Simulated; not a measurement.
# NGeCa3Sn2LaNi2, LDA: a self-consistent calculation at fixed positions

Program: an electronic-structure code (development build), plane waves with its own PAW datasets. The cell is a stack of two films. It was generated, and needn't be a real material.

## Input

Lengths are in Å, energies in eV and positions fractional. Keys for the starting density, mixing and convergence are left out.

```yaml
crystal:
  lattice:
    - [4.802448, -0.007384, 0.008664]
    - [-0.007384, 4.578501, 0.03667]
    - [0.019515, 0.082593, 10.456083]
  atoms:
    - { symbol: "N", position: [0.786938, 0.674215, 0.364136] }
    - { symbol: Ge, position: [0.305649, 0.207595, 0.107552] }
    - { symbol: Ca, position: [0.778361, 0.622798, 0.115701] }
    - { symbol: Ca, position: [0.279499, 0.67991, 0.374782] }
    - { symbol: Ca, position: [0.807814, 0.192602, 0.359234] }
    - { symbol: Sn, position: [0.880669, 0.951191, 0.797642] }
    - { symbol: Sn, position: [0.858681, 0.908936, 0.584453] }
    - { symbol: La, position: [0.321528, 0.42082, 0.710687] }
    - { symbol: Ni, position: [0.324819, 0.902854, 0.924433] }
    - { symbol: Ni, position: [0.865434, 0.342252, 0.894707] }
kpoints:
  mp_grid: { grid: [4, 4, 2], shift: [0.0, 0.5, 0.5] }
magnetization:
  spin_polarized: false
scf:
  occupations: { method: fermi_dirac, width: 0.1355 }
  lower_state_search: "off"
hamiltonian:
  pseudopotentials: { kind: paw }
  xc: lda
basis:
  ecutwfc: 420
```

## Result

- Free energy: -39288.9636 eV per cell, -3928.8964 eV per atom (its zero depends on the PAW datasets)
- Energy extrapolated to zero smearing: -39288.7736 eV per cell
- Valence electrons: 124
- k-points at the start of the run: 16
- Spin: not polarised

Electrons near each atom are the smooth valence density's integral over a sphere (radii in Å: N 1.02, Ge 1.40, Ca 1.40, Sn 1.40, La 1.40, Ni 1.38). The spheres may overlap, only waves up to 11 Å⁻¹ are summed, and the values aren't ionic charges.

| Atom | Electrons |
|---|---|
| N 1 | 4.70 |
| Ge 2 | 12.77 |
| Ca 3 | 8.49 |
| Ca 4 | 8.58 |
| Ca 5 | 8.79 |
| Sn 6 | 13.05 |
| Sn 7 | 12.66 |
| La 8 | 8.20 |
| Ni 9 | 17.43 |
| Ni 10 | 17.85 |

Long-wave Fourier components of the smooth valence density, as its integral over the cell times exp(-iG·r), in electrons:

| h k l | d, Å | Re | Im |
|---|---|---|---|
| 0 0 1 | 10.455 | 21.3 | 15.6 |
| 0 0 2 | 5.228 | 4.36 | 22.4 |
| 1 0 0 | 4.802 | 15.0 | 7.80 |
| 0 1 0 | 4.578 | 13.0 | -0.82 |
| 1 0 1 | 4.370 | -9.24 | -1.01 |
| 1 0 -1 | 4.358 | 0.33 | -23.0 |
| 0 1 1 | 4.218 | 1.34 | -0.95 |
| 0 1 -1 | 4.169 | 1.91 | -25.5 |
| 1 0 2 | 3.543 | -9.94 | 2.53 |
| 1 0 -2 | 3.530 | 2.92 | -13.8 |
| 0 0 3 | 3.485 | -2.29 | 3.35 |
| 0 1 2 | 3.471 | 3.22 | 4.70 |
| 0 1 -2 | 3.417 | 7.49 | 1.38 |
| 1 -1 0 | 3.319 | -1.51 | -1.15 |

This state isn't known to be the ground state.
